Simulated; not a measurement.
# Rh4C8Ce4, PBE: a self-consistent calculation at fixed positions

Program: an electronic-structure code (development build), plane waves with its own PAW datasets. The cell is strained, with displaced atoms. It was generated, and needn't be a real material.

## Input

Lengths are in Å, energies in eV and positions fractional. Keys for the starting density, mixing and convergence are left out.

```yaml
crystal:
  lattice:
    - [3.842901, -0.053452, -0.016332]
    - [-0.053452, 3.900528, -0.018646]
    - [-0.063506, -0.072503, 15.327288]
  atoms:
    - { symbol: Rh, position: [0.168338, 0.135653, 0.589957] }
    - { symbol: Rh, position: [0.834323, 0.168656, 0.337695] }
    - { symbol: Rh, position: [0.854789, 0.855602, 0.094043] }
    - { symbol: Rh, position: [0.13961, 0.881628, 0.847124] }
    - { symbol: C, position: [0.133129, 0.183073, 0.466491] }
    - { symbol: C, position: [0.836971, 0.171822, 0.209551] }
    - { symbol: C, position: [0.884851, 0.814316, 0.960466] }
    - { symbol: C, position: [0.129505, 0.827092, 0.71388] }
    - { symbol: C, position: [0.142796, 0.683532, 0.633192] }
    - { symbol: C, position: [0.354877, 0.144255, 0.386307] }
    - { symbol: C, position: [0.863305, 0.35215, 0.137867] }
    - { symbol: C, position: [0.655304, 0.7997, 0.891643] }
    - { symbol: Ce, position: [0.353211, 0.369899, 0.999879] }
    - { symbol: Ce, position: [0.612468, 0.31671, 0.745621] }
    - { symbol: Ce, position: [0.657328, 0.653357, 0.497384] }
    - { symbol: Ce, position: [0.355714, 0.636662, 0.253349] }
kpoints:
  mp_grid: { grid: [5, 5, 2], shift: [0.0, 0.5, 0.5] }
magnetization:
  spin_polarized: false
scf:
  occupations: { method: fermi_dirac }
  lower_state_search: "off"
hamiltonian:
  pseudopotentials: { kind: paw }
  xc: pbe
basis:
  ecutwfc: 420
```

## Result

- Free energy: -53924.6568 eV per cell, -3370.2910 eV per atom (its zero depends on the PAW datasets)
- Energy extrapolated to zero smearing: -53924.2600 eV per cell
- Valence electrons: 148
- k-points at the start of the run: 25
- Spin: not polarised

Electrons near each atom are the smooth valence density's integral over a sphere (radii in Å: Rh 1.40, C 1.06, Ce 1.40). The spheres may overlap, only waves up to 11 Å⁻¹ are summed, and the values aren't ionic charges.

| Atom | Electrons |
|---|---|
| Rh 1 | 16.95 |
| Rh 2 | 16.84 |
| Rh 3 | 16.75 |
| Rh 4 | 16.84 |
| C 5 | 4.08 |
| C 6 | 4.40 |
| C 7 | 4.31 |
| C 8 | 4.24 |
| C 9 | 4.32 |
| C 10 | 4.02 |
| C 11 | 4.37 |
| C 12 | 4.24 |
| Ce 13 | 9.37 |
| Ce 14 | 9.35 |
| Ce 15 | 9.36 |
| Ce 16 | 9.38 |

Long-wave Fourier components of the smooth valence density, as its integral over the cell times exp(-iG·r), in electrons:

| h k l | d, Å | Re | Im |
|---|---|---|---|
| 0 0 1 | 15.326 | 0.10 | -1.09 |
| 0 0 2 | 7.663 | 0.59 | 0.06 |
| 0 0 3 | 5.109 | 0.24 | 2.84 |
| 0 1 0 | 3.899 | 21.5 | -1.60 |
| 1 0 0 | 3.842 | 20.0 | -0.28 |
| 0 0 4 | 3.832 | -12.7 | -24.0 |
| 0 1 -1 | 3.788 | 7.86 | 17.6 |
| 0 1 1 | 3.770 | -7.95 | 25.6 |
| 1 0 -1 | 3.734 | -20.8 | 7.30 |
| 1 0 1 | 3.719 | 25.9 | 7.24 |
| 0 1 -2 | 3.489 | -1.46 | -0.97 |
| 0 1 2 | 3.462 | 1.11 | 7.58 |
| 1 0 -2 | 3.446 | 1.62 | 4.04 |
| 1 0 2 | 3.422 | -0.17 | -7.60 |

This state isn't known to be the ground state.
